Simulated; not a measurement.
# K2Pb4S6, r2SCAN: a self-consistent calculation at fixed positions

Program: an electronic-structure code (development build), plane waves with its own PAW datasets. The cell is a known structure type with other elements put in, then strained and with its atoms displaced. It was generated, and needn't be a real material.

## Input

Lengths are in Å, energies in eV and positions fractional. Keys for the starting density, mixing and convergence are left out.

```yaml
crystal:
  lattice:
    - [5.024044, 6.110479, -0.053457]
    - [5.013022, -6.10144, 0.051756]
    - [0.001004, 0.050955, -5.877122]
  atoms:
    - { symbol: K, position: [0.658857, 0.340222, 0.730966] }
    - { symbol: K, position: [0.319844, 0.671092, 0.252447] }
    - { symbol: Pb, position: [0.855348, 0.854677, 0.000685] }
    - { symbol: Pb, position: [0.156182, 0.17079, 0.494545] }
    - { symbol: Pb, position: [0.139927, 0.158032, 0.004448] }
    - { symbol: Pb, position: [0.857473, 0.846027, 0.512565] }
    - { symbol: S, position: [0.102522, 0.865565, 0.765352] }
    - { symbol: S, position: [0.870159, 0.118034, 0.229792] }
    - { symbol: S, position: [0.608, 0.849744, 0.763064] }
    - { symbol: S, position: [0.405675, 0.169019, 0.233304] }
    - { symbol: S, position: [0.843508, 0.613068, 0.242997] }
    - { symbol: S, position: [0.158075, 0.386233, 0.73344] }
kpoints:
  mp_grid: { grid: [3, 3, 3], shift: [0.5, 0.0, 0.0] }
magnetization:
  spin_polarized: false
scf:
  occupations: { method: fermi_dirac }
  lower_state_search: "off"
hamiltonian:
  pseudopotentials: { kind: paw }
  xc: r2scan
basis:
  ecutwfc: 500
```

## Result

- Free energy: -56200.2830 eV per cell, -4683.3569 eV per atom (its zero depends on the PAW datasets)
- Energy extrapolated to zero smearing: -56200.2107 eV per cell
- Valence electrons: 110
- k-points at the start of the run: 14
- Spin: not polarised

Electrons near each atom are the smooth valence density's integral over a sphere (radii in Å: K 1.40, Pb 1.40, S 1.32). The spheres may overlap, only waves up to 11 Å⁻¹ are summed, and the values aren't ionic charges.

| Atom | Electrons |
|---|---|
| K 1 | 7.77 |
| K 2 | 7.77 |
| Pb 3 | 12.49 |
| Pb 4 | 12.47 |
| Pb 5 | 12.40 |
| Pb 6 | 12.43 |
| S 7 | 5.55 |
| S 8 | 5.50 |
| S 9 | 5.40 |
| S 10 | 5.35 |
| S 11 | 5.45 |
| S 12 | 5.63 |

Long-wave Fourier components of the smooth valence density, as its integral over the cell times exp(-iG·r), in electrons:

| h k l | d, Å | Re | Im |
|---|---|---|---|
| 1 0 0 | 7.761 | 27.8 | 0.10 |
| 0 1 0 | 7.747 | 24.6 | -1.01 |
| 1 -1 0 | 6.105 | 41.3 | 0.68 |
| 0 0 1 | 5.877 | 0.80 | 0.03 |
| 1 1 0 | 5.019 | -8.41 | 3.52 |
| 1 0 1 | 4.710 | -3.76 | 0.88 |
| 0 1 -1 | 4.706 | 0.53 | 1.12 |
| 1 0 -1 | 4.660 | 5.87 | 0.75 |
| 0 1 1 | 4.658 | 5.29 | 0.75 |
| 1 -1 1 | 4.271 | 2.87 | 2.35 |
| 1 -1 -1 | 4.198 | -2.28 | -0.53 |
| 2 0 0 | 3.880 | -15.7 | -0.63 |
| 0 2 0 | 3.873 | -22.3 | 2.02 |
| 1 1 1 | 3.817 | 0.76 | -0.87 |

This state isn't known to be the ground state.
